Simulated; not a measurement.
# Ag2F6Rb2, PBEsol: a self-consistent calculation at fixed positions

Program: an electronic-structure code (development build), plane waves with its own PAW datasets. The cell is a known structure type with other elements put in, at an estimated volume, with no exact symmetry. It was generated, and needn't be a real material.

## Input

Lengths are in Å, energies in eV and positions fractional. Keys for the starting density, mixing and convergence are left out.

```yaml
crystal:
  lattice:
    - [-3.25610963, 3.23358803, 4.20042831]
    - [3.29174092, -3.14753431, 4.1625821]
    - [3.0348285, 2.92625318, -4.13583715]
  atoms:
    - { symbol: Ag, position: [0.512354, 0.013999, 0.521442] }
    - { symbol: Ag, position: [0.993479, 0.500176, 0.500646] }
    - { symbol: F, position: [0.752552, 0.250389, 0.496633] }
    - { symbol: F, position: [0.254713, 0.773903, 0.504826] }
    - { symbol: Rb, position: [0.253185, 0.25773, 0.008147] }
    - { symbol: Rb, position: [0.743432, 0.736911, 0.975838] }
    - { symbol: F, position: [0.725331, 0.229996, 0.951198] }
    - { symbol: F, position: [0.221885, 0.256112, 0.498589] }
    - { symbol: F, position: [0.273368, 0.782077, 0.047748] }
    - { symbol: F, position: [0.772751, 0.723171, 0.501479] }
kpoints:
  mp_grid: { grid: [4, 4, 4], shift: [0.5, 0.5, 0.5] }
magnetization:
  spin_polarized: false
scf:
  occupations: { method: cold, width: 0.0114 }
  lower_state_search: "off"
hamiltonian:
  pseudopotentials: { kind: paw }
  xc: pbesol
basis:
  ecutwfc: 420
```

## Result

- Free energy: -26282.2764 eV per cell, -2628.2276 eV per atom (its zero depends on the PAW datasets)
- Energy extrapolated to zero smearing: -26282.2763 eV per cell
- Valence electrons: 98
- k-points at the start of the run: 32
- Spin: not polarised

Electrons near each atom are the smooth valence density's integral over a sphere (radii in Å: Ag 1.40, F 0.96, Rb 1.40). The spheres may overlap, only waves up to 11 Å⁻¹ are summed, and the values aren't ionic charges.

| Atom | Electrons |
|---|---|
| Ag 1 | 18.52 |
| Ag 2 | 18.13 |
| F 3 | 6.69 |
| F 4 | 6.67 |
| Rb 5 | 7.45 |
| Rb 6 | 7.45 |
| F 7 | 6.75 |
| F 8 | 6.65 |
| F 9 | 6.67 |
| F 10 | 6.67 |

Long-wave Fourier components of the smooth valence density, as the integral over the cell of the density times exp(-iG·r), in electrons:

| h k l | d, Å | Re | Im |
|---|---|---|---|
| 0 1 0 | 5.062 | 0.77 | -1.61 |
| 1 0 -1 | 5.016 | 0.62 | 0.12 |
| 1 0 0 | 5.004 | -0.28 | 1.86 |
| 0 1 -1 | 4.903 | -0.43 | -0.46 |
| 1 -1 0 | 4.570 | -31.8 | -2.70 |
| 0 0 1 | 4.256 | -31.6 | 2.76 |
| 1 1 -1 | 4.181 | 31.0 | 2.19 |
| 1 -1 -1 | 3.157 | 24.1 | 2.71 |
| 2 0 -1 | 3.098 | -23.6 | -0.71 |
| 1 -1 1 | 3.074 | 23.6 | -0.14 |
| 0 2 -1 | 3.071 | -23.4 | 1.31 |
| 1 1 0 | 3.015 | -23.0 | -1.00 |
| 1 1 -2 | 2.951 | -22.5 | -3.57 |
| 2 -1 -1 | 2.735 | -4.12 | 0.30 |

This state isn't known to be the ground state.
